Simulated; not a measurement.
# Sb2Rh2Mn2, LDA: a self-consistent calculation at fixed positions

Program: an electronic-structure code (development build), plane waves with its own PAW datasets. The cell matches entry 1538780 of the Crystallography Open Database, at 1.031 times its volume per atom.

## Input

Lengths are in Å, energies in eV and positions fractional. Keys for the starting density, mixing and convergence are left out.

```yaml
crystal:
  lattice:
    - [3.1035659, 3.1035659, 6.2071318]
    - [-3.1035659, 3.1035659, 0.0]
    - [3.1035659, 3.1035659, 0.0]
  atoms:
    - { symbol: Sb, position: [0.0, 0.0, 0.0] }
    - { symbol: Sb, position: [0.5, 0.5, 0.0] }
    - { symbol: Rh, position: [0.25, 0.0, 0.25] }
    - { symbol: Rh, position: [0.75, 0.5, 0.25] }
    - { symbol: Mn, position: [0.0, 0.5, 0.5] }
    - { symbol: Mn, position: [0.5, 0.0, 0.5] }
kpoints:
  mp_grid: { grid: [3, 4, 5], shift: [0.5, 0.5, 0.5] }
magnetization:
  spin_polarized: true
  magnetic_field: -8.69
scf:
  occupations: { method: gaussian, width: 0.0164 }
hamiltonian:
  pseudopotentials: { kind: paw }
  xc: lda
basis:
  ecutwfc: 420
```

## Result

- Free energy: -32911.3725 eV per cell, -5485.2287 eV per atom (its zero depends on the PAW datasets)
- Energy extrapolated to zero smearing: -32911.3717 eV per cell
- Valence electrons: 94
- k-points at the start of the run: 16
- Spin: collinear
- Total spin moment of the cell: about -6.9 μB

Electrons near each atom are the smooth valence density's integral over a sphere (radii in Å: Sb 1.40, Rh 1.40, Mn 1.40). The spheres may overlap, only waves up to 11 Å⁻¹ are summed, and the values aren't ionic charges. The spin moments are the program's own, from other spheres that don't overlap.

| Atom | Electrons | Spin moment, μB |
|---|---|---|
| Sb 1 | 13.20 | 0.09 |
| Sb 2 | 13.20 | 0.09 |
| Rh 3 | 16.39 | 0.07 |
| Rh 4 | 16.39 | 0.07 |
| Mn 5 | 14.13 | -3.57 |
| Mn 6 | 14.13 | -3.57 |

Long-wave Fourier components of the smooth valence density, as its integral over the cell times exp(-iG·r), in electrons:

| h k l | d, Å | Re | Im |
|---|---|---|---|
| 0 0 1 | 3.584 | -2.56 | -24.4 |
| 1 1 0 | 3.584 | -2.56 | -24.4 |
| 1 -1 0 | 3.584 | -2.56 | -24.4 |
| 2 0 1 | 3.584 | -2.56 | 24.4 |
| 1 1 1 | 3.104 | 17.2 | 0.00 |
| 1 -1 1 | 3.104 | 17.2 | 0.00 |
| 2 0 0 | 3.104 | 17.2 | 0.00 |
| 0 2 0 | 2.195 | 44.6 | 0.00 |
| 1 1 -1 | 2.195 | 44.6 | 0.00 |
| 1 -1 -1 | 2.195 | 44.6 | 0.00 |
| 2 0 2 | 2.195 | 44.6 | 0.00 |
| 3 1 1 | 2.195 | 44.6 | 0.00 |
| 3 -1 1 | 2.195 | 44.6 | 0.00 |
| 0 2 1 | 1.871 | -3.29 | -11.8 |

This state isn't known to be the ground state.
